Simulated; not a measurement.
# Re2O4, PBE +U: a self-consistent calculation at fixed positions

Program: an electronic-structure code (development build), plane waves with its own PAW datasets. The cell is a known structure type with other elements put in, at an estimated volume. It was generated, and needn't be a real material.

## Input

Lengths are in Å, energies in eV and positions fractional. Keys for the starting density, mixing and convergence are left out.

```yaml
crystal:
  lattice:
    - [4.56782314, 0.0, 0.0]
    - [0.0, 4.56782314, 0.0]
    - [0.0, 0.0, 3.0026662]
  atoms:
    - { symbol: Re, position: [0.0, 0.0, 0.0], spin: 3.0 }
    - { symbol: Re, position: [0.5, 0.5, 0.5], spin: -3.0 }
    - { symbol: O, position: [0.304, 0.304, 0.0] }
    - { symbol: O, position: [0.696, 0.696, 0.0] }
    - { symbol: O, position: [0.804, 0.196, 0.5] }
    - { symbol: O, position: [0.196, 0.804, 0.5] }
kpoints:
  mp_grid: { grid: [4, 4, 6], shift: [0.5, 0.5, 0.5] }
magnetization:
  spin_polarized: true
scf:
  occupations: { method: fermi_dirac, width: 0.0147 }
hamiltonian:
  pseudopotentials: { kind: paw }
  xc: pbe
  hubbard:
    projectors: all-electron-ortho-atomic
    sites: [{ species: Re, l: d, u_eff: 3.82 }]
basis:
  ecutwfc: 420
```

## Result

- Free energy: -23996.3445 eV per cell, -3999.3907 eV per atom (its zero depends on the PAW datasets)
- Energy extrapolated to zero smearing: -23996.3445 eV per cell
- Valence electrons: 54
- k-points at the start of the run: 18
- Spin: collinear
- Total spin moment of the cell: about 0.0 μB

Electrons near each atom are the smooth valence density's integral over a sphere (radii in Å: Re 1.40, O 0.95). The spheres may overlap, only waves up to 11 Å⁻¹ are summed, and the values aren't ionic charges. The spin moments are the program's own, from other spheres that don't overlap.

| Atom | Electrons | Spin moment, μB |
|---|---|---|
| Re 1 | 14.44 | 1.32 |
| Re 2 | 14.44 | -1.32 |
| O 3 | 5.92 | -0.06 |
| O 4 | 5.92 | -0.06 |
| O 5 | 5.92 | 0.06 |
| O 6 | 5.92 | 0.06 |

Long-wave Fourier components of the smooth valence density, as its integral over the cell times exp(-iG·r), in electrons:

| h k l | d, Å | Re | Im |
|---|---|---|---|
| 1 1 0 | 3.230 | 19.4 | 0.00 |
| 1 -1 0 | 3.230 | 19.4 | 0.00 |
| 0 1 1 | 2.509 | 8.00 | 0.00 |
| 0 1 -1 | 2.509 | 8.00 | 0.00 |
| 1 0 1 | 2.509 | 8.00 | 0.00 |
| 1 0 -1 | 2.509 | 8.00 | 0.00 |
| 0 2 0 | 2.284 | 0.51 | 0.00 |
| 2 0 0 | 2.284 | 0.51 | 0.00 |
| 1 1 1 | 2.199 | -12.2 | 0.00 |
| 1 1 -1 | 2.199 | -12.2 | 0.00 |
| 1 -1 1 | 2.199 | 12.2 | 0.00 |
| 1 -1 -1 | 2.199 | 12.2 | 0.00 |
| 1 2 0 | 2.043 | 7.45 | 0.00 |
| 1 -2 0 | 2.043 | -7.45 | 0.00 |

This state isn't known to be the ground state.
